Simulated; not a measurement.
# Ce2Si4Co2, PBE +U: a self-consistent calculation at fixed positions

Program: an electronic-structure code (development build), plane waves with its own PAW datasets. The cell is a known structure type with other elements put in, at an estimated volume. It was generated, and needn't be a real material.

## Input

Lengths are in Å, energies in eV and positions fractional. Keys for the starting density, mixing and convergence are left out.

```yaml
crystal:
  lattice:
    - [4.00866, 0.0, 0.0]
    - [2.00433, -8.182478, 0.0]
    - [0.0, 0.0, -3.969919]
  atoms:
    - { symbol: Ce, position: [0.108, 0.784, 0.75] }
    - { symbol: Ce, position: [0.892, 0.216, 0.25] }
    - { symbol: Si, position: [0.2534, 0.4932, 0.25] }
    - { symbol: Si, position: [0.7466, 0.5068, 0.75] }
    - { symbol: Si, position: [0.4581, 0.0838, 0.75] }
    - { symbol: Si, position: [0.5419, 0.9162, 0.25] }
    - { symbol: Co, position: [0.6801, 0.6398, 0.25] }
    - { symbol: Co, position: [0.3199, 0.3602, 0.75] }
kpoints:
  mp_grid: { grid: [5, 3, 5], shift: [0.5, 0.0, 0.0] }
magnetization:
  spin_polarized: false
scf:
  occupations: { method: fermi_dirac, width: 0.0293 }
hamiltonian:
  pseudopotentials: { kind: paw }
  xc: pbe
  hubbard:
    projectors: atomic
    sites:
      - { species: Ce, l: f, u_eff: 2.58 }
      - { species: Co, l: d, u_eff: 2.83 }
basis:
  ecutwfc: 420
```

## Result

- Free energy: -25946.7293 eV per cell, -3243.3412 eV per atom (its zero depends on the PAW datasets)
- Energy extrapolated to zero smearing: -25946.7186 eV per cell
- Valence electrons: 74
- k-points at the start of the run: 24
- Spin: not polarised

Electrons near each atom are the smooth valence density's integral over a sphere (radii in Å: Ce 1.40, Si 1.40, Co 1.39). The spheres may overlap, only waves up to 11 Å⁻¹ are summed, and the values aren't ionic charges.

| Atom | Electrons |
|---|---|
| Ce 1 | 9.38 |
| Ce 2 | 9.38 |
| Si 3 | 3.79 |
| Si 4 | 3.79 |
| Si 5 | 3.64 |
| Si 6 | 3.64 |
| Co 7 | 17.40 |
| Co 8 | 17.40 |

Eigenvalues of the Hubbard occupation matrices (for one spin):

- Ce 1 4f: 0.02 0.04 0.06 0.07 0.09 0.10 0.13
- Ce 2 4f: 0.02 0.04 0.06 0.07 0.09 0.10 0.13
- Co 7 3d: 0.81 0.83 0.88 0.88 0.89
- Co 8 3d: 0.81 0.83 0.88 0.88 0.89

Long-wave Fourier components of the smooth valence density, as its integral over the cell times exp(-iG·r), in electrons:

| h k l | d, Å | Re | Im |
|---|---|---|---|
| 0 1 0 | 8.182 | -17.3 | 0.00 |
| 0 2 0 | 4.091 | -11.9 | 0.00 |
| 1 0 0 | 3.894 | -5.64 | 0.00 |
| 1 1 0 | 3.894 | -5.64 | 0.00 |
| 0 1 1 | 3.572 | 11.3 | 0.00 |
| 0 1 -1 | 3.572 | -11.3 | 0.00 |
| 1 2 0 | 3.230 | 19.3 | 0.00 |
| 1 -1 0 | 3.230 | 19.3 | 0.00 |
| 0 2 1 | 2.849 | -25.8 | 0.00 |
| 0 2 -1 | 2.849 | 25.8 | 0.00 |
| 1 0 1 | 2.780 | 25.6 | 0.00 |
| 1 0 -1 | 2.780 | -25.6 | 0.00 |
| 1 1 1 | 2.780 | -25.6 | 0.00 |
| 1 1 -1 | 2.780 | 25.6 | 0.00 |

This state isn't known to be the ground state.
